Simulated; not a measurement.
# Sr2Au2Bi2, a composed functional: a self-consistent calculation at fixed positions

Program: an electronic-structure code (development build), plane waves with its own PAW datasets. The cell matches entry 1510602 of the Crystallography Open Database, at 1.041 times its volume per atom.

## Input

Lengths are in Å, energies in eV and positions fractional. Keys for the starting density, mixing and convergence are left out.

```yaml
crystal:
  lattice:
    - [4.85958063, 0.0, 0.0]
    - [-2.42979031, 4.20851844, 0.0]
    - [0.0, 0.0, 8.79386467]
  atoms:
    - { symbol: Sr, position: [0.3333, 0.6667, 0.25] }
    - { symbol: Sr, position: [0.6666, 0.3333, 0.75] }
    - { symbol: Au, position: [0.0, 0.0, 0.0] }
    - { symbol: Au, position: [0.0, 0.0, 0.5] }
    - { symbol: Bi, position: [0.3333, 0.6667, 0.75] }
    - { symbol: Bi, position: [0.6666, 0.3333, 0.25] }
kpoints:
  mp_grid: { grid: [4, 4, 2], shift: [0.0, 0.0, 0.0] }
magnetization:
  spin_polarized: false
scf:
  occupations: { method: fermi_dirac }
  lower_state_search: "off"
hamiltonian:
  pseudopotentials: { kind: paw }
  xc: { exchange: { b88: 0.58, rpw86: 0.42 }, correlation: pbesol }
basis:
  ecutwfc: 420
```

## Result

- Free energy: -58543.4968 eV per cell, -9757.2495 eV per atom (its zero depends on the PAW datasets)
- Energy extrapolated to zero smearing: -58543.4418 eV per cell
- Valence electrons: 88
- k-points at the start of the run: 14
- Spin: not polarised

Electrons near each atom are the smooth valence density's integral over a sphere (radii in Å: Sr 1.40, Au 1.40, Bi 1.40). The spheres may overlap, only waves up to 11 Å⁻¹ are summed, and the values aren't ionic charges.

| Atom | Electrons |
|---|---|
| Sr 1 | 8.26 |
| Sr 2 | 8.26 |
| Au 3 | 17.68 |
| Au 4 | 17.68 |
| Bi 5 | 13.03 |
| Bi 6 | 13.03 |

Long-wave Fourier components of the smooth valence density, as its integral over the cell times exp(-iG·r), in electrons:

| h k l | d, Å | Re | Im |
|---|---|---|---|
| 0 0 2 | 4.397 | -4.94 | 0.00 |
| 1 -1 0 | 4.208 | 12.6 | -0.01 |
| 1 0 0 | 4.208 | 12.6 | -0.01 |
| 0 1 0 | 4.208 | 12.6 | 0.00 |
| 1 -1 1 | 3.796 | -6.90 | 0.00 |
| 1 -1 -1 | 3.796 | 6.90 | 0.00 |
| 1 0 1 | 3.796 | 6.90 | 0.00 |
| 1 0 -1 | 3.796 | -6.90 | 0.00 |
| 0 1 1 | 3.796 | -6.90 | 0.00 |
| 0 1 -1 | 3.796 | 6.90 | 0.00 |
| 1 0 2 | 3.040 | 36.5 | 0.00 |
| 1 0 -2 | 3.040 | 36.5 | 0.00 |
| 1 -1 2 | 3.040 | 36.5 | 0.00 |
| 1 -1 -2 | 3.040 | 36.5 | 0.00 |

This state isn't known to be the ground state.
